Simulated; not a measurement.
# Tb2Ru6B6Rb2O6H2, a composed functional: a self-consistent calculation at fixed positions

Program: an electronic-structure code (development build), plane waves with its own PAW datasets. The cell is a stack of two films. It was generated, and needn't be a real material.

## Input

Lengths are in Å, energies in eV and positions fractional. Keys for the starting density, mixing and convergence are left out.

```yaml
crystal:
  lattice:
    - [3.451392, -0.008273, 0.003097]
    - [-0.046384, 5.606343, 0.051163]
    - [0.015059, 0.153539, 16.994493]
  atoms:
    - { symbol: Tb, position: [0.20925, 0.140633, 0.195493] }
    - { symbol: Tb, position: [0.191733, 0.65444, 0.436393] }
    - { symbol: Ru, position: [0.649931, 0.666128, 0.20182] }
    - { symbol: Ru, position: [0.738927, 0.137998, 0.42978] }
    - { symbol: Ru, position: [0.737788, 0.900834, 0.080249] }
    - { symbol: Ru, position: [0.714744, 0.405606, 0.321019] }
    - { symbol: Ru, position: [0.685143, 0.415421, 0.080193] }
    - { symbol: Ru, position: [0.724644, 0.901761, 0.31542] }
    - { symbol: B, position: [0.211977, 0.655308, 0.119675] }
    - { symbol: B, position: [0.220426, 0.159228, 0.353777] }
    - { symbol: B, position: [0.229199, 0.160246, 0.038614] }
    - { symbol: B, position: [0.210262, 0.644322, 0.269662] }
    - { symbol: Rb, position: [0.840704, 0.468304, 0.695972] }
    - { symbol: Rb, position: [0.581772, 0.966598, 0.870707] }
    - { symbol: O, position: [0.076859, 0.956191, 0.712692] }
    - { symbol: O, position: [0.402124, 0.461894, 0.839079] }
    - { symbol: O, position: [0.3551, 0.760679, 0.603684] }
    - { symbol: O, position: [0.140767, 0.665103, 0.956565] }
    - { symbol: O, position: [0.333063, 0.163532, 0.603449] }
    - { symbol: O, position: [0.112908, 0.269647, 0.950984] }
    - { symbol: B, position: [0.23558, 0.972462, 0.644528] }
    - { symbol: B, position: [0.206356, 0.453649, 0.909343] }
    - { symbol: H, position: [0.468715, 0.805884, 0.549853] }
    - { symbol: H, position: [0.503463, 0.175768, 0.508845] }
kpoints:
  mp_grid: { grid: [5, 3, 1], shift: [0.5, 0.5, 0.5] }
magnetization:
  spin_polarized: false
scf:
  occupations: { method: fermi_dirac }
  lower_state_search: "off"
hamiltonian:
  pseudopotentials: { kind: paw }
  xc: { exchange: { slater: 0.86, rpbe: 0.14 }, correlation: pbe }
basis:
  ecutwfc: 420
```

## Result

- Free energy: -64310.3261 eV per cell, -2679.5969 eV per atom (its zero depends on the PAW datasets)
- Energy extrapolated to zero smearing: -64309.3723 eV per cell
- Valence electrons: 208
- k-points at the start of the run: 8
- Spin: not polarised

Electrons near each atom are the smooth valence density's integral over a sphere (radii in Å: Tb 1.40, Ru 1.40, B 1.15, Rb 1.40, O 0.95, H 0.66). The spheres may overlap, only waves up to 11 Å⁻¹ are summed, and the values aren't ionic charges.

| Atom | Electrons |
|---|---|
| Tb 1 | 17.02 |
| Tb 2 | 16.90 |
| Ru 3 | 16.06 |
| Ru 4 | 15.63 |
| Ru 5 | 15.22 |
| Ru 6 | 15.56 |
| Ru 7 | 15.16 |
| Ru 8 | 15.57 |
| B 9 | 2.90 |
| B 10 | 2.98 |
| B 11 | 2.77 |
| B 12 | 3.12 |
| Rb 13 | 7.47 |
| Rb 14 | 7.49 |
| O 15 | 5.79 |
| O 16 | 5.69 |
| O 17 | 5.86 |
| O 18 | 5.58 |
| O 19 | 5.74 |
| O 20 | 5.89 |
| B 21 | 5.82 |
| B 22 | 5.48 |
| H 23 | 0.93 |
| H 24 | 0.64 |

Long-wave Fourier components of the smooth valence density, as its integral over the cell times exp(-iG·r), in electrons:

| h k l | d, Å | Re | Im |
|---|---|---|---|
| 0 0 1 | 16.992 | 2.45 | -57.8 |
| 0 0 2 | 8.496 | -8.25 | 1.05 |
| 0 0 3 | 5.664 | 7.91 | -13.2 |
| 0 1 0 | 5.606 | 2.45 | 3.38 |
| 0 1 1 | 5.352 | -3.95 | -4.31 |
| 0 1 -1 | 5.295 | -7.65 | -2.13 |
| 0 1 2 | 4.718 | 0.71 | -7.26 |
| 0 1 -2 | 4.640 | -5.19 | 5.66 |
| 0 0 4 | 4.248 | -22.4 | 12.9 |
| 0 1 3 | 4.021 | -1.38 | 0.34 |
| 0 1 -3 | 3.949 | -0.56 | -5.13 |
| 1 0 0 | 3.451 | -8.00 | 14.2 |
| 0 1 4 | 3.416 | -4.65 | 2.97 |
| 0 0 5 | 3.398 | -3.29 | -18.8 |

This state isn't known to be the ground state.
